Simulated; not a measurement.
# Rb2Sc2S2, PBE: a self-consistent calculation at fixed positions

Program: an electronic-structure code (development build), plane waves with its own PAW datasets. The cell is a known structure type with other elements put in, then strained and with its atoms displaced. It was generated, and needn't be a real material.

## Input

Lengths are in Å, energies in eV and positions fractional. Keys for the starting density, mixing and convergence are left out.

```yaml
crystal:
  lattice:
    - [4.595972, -0.007858, -0.007284]
    - [-0.007858, 4.608918, 0.005656]
    - [-0.011725, 0.009104, 7.406898]
  atoms:
    - { symbol: Rb, position: [0.004486, 0.501087, 0.640859] }
    - { symbol: Rb, position: [0.504191, 0.00391, 0.353784] }
    - { symbol: Sc, position: [0.002234, 0.996873, 0.99535] }
    - { symbol: Sc, position: [0.510252, 0.498932, 0.999854] }
    - { symbol: S, position: [0.011197, 0.509036, 0.208346] }
    - { symbol: S, position: [0.514042, 0.998787, 0.787795] }
kpoints:
  mp_grid: { grid: [4, 4, 3], shift: [0.0, 0.5, 0.0] }
magnetization:
  spin_polarized: false
scf:
  occupations: { method: gaussian, width: 0.1028 }
  lower_state_search: "off"
hamiltonian:
  pseudopotentials: { kind: paw }
  xc: pbe
basis:
  ecutwfc: 420
```

## Result

- Free energy: -12614.5724 eV per cell, -2102.4287 eV per atom (its zero depends on the PAW datasets)
- Energy extrapolated to zero smearing: -12614.5430 eV per cell
- Valence electrons: 52
- k-points at the start of the run: 24
- Spin: not polarised

Electrons near each atom are the smooth valence density's integral over a sphere (radii in Å: Rb 1.40, Sc 1.40, S 1.32). The spheres may overlap, only waves up to 11 Å⁻¹ are summed, and the values aren't ionic charges.

| Atom | Electrons |
|---|---|
| Rb 1 | 7.52 |
| Rb 2 | 7.52 |
| Sc 3 | 9.58 |
| Sc 4 | 9.57 |
| S 5 | 5.32 |
| S 6 | 5.32 |

Long-wave Fourier components of the smooth valence density, as its integral over the cell times exp(-iG·r), in electrons:

| h k l | d, Å | Re | Im |
|---|---|---|---|
| 0 0 1 | 7.407 | 12.9 | 0.17 |
| 0 1 0 | 4.609 | 0.00 | 0.28 |
| 1 0 0 | 4.596 | 0.03 | 0.50 |
| 0 1 1 | 3.917 | 0.09 | -0.82 |
| 1 0 -1 | 3.911 | 0.30 | -1.07 |
| 0 1 -1 | 3.909 | 0.01 | 1.26 |
| 1 0 1 | 3.900 | -0.39 | 1.90 |
| 0 0 2 | 3.703 | 6.23 | 0.22 |
| 1 -1 0 | 3.260 | -1.91 | -0.26 |
| 1 1 0 | 3.249 | -1.85 | 0.70 |
| 1 -1 -1 | 2.988 | 16.8 | -0.93 |
| 1 -1 1 | 2.979 | 16.2 | -0.38 |
| 1 1 -1 | 2.976 | 16.3 | -0.65 |
| 1 1 1 | 2.975 | 16.6 | -0.16 |

This state isn't known to be the ground state.
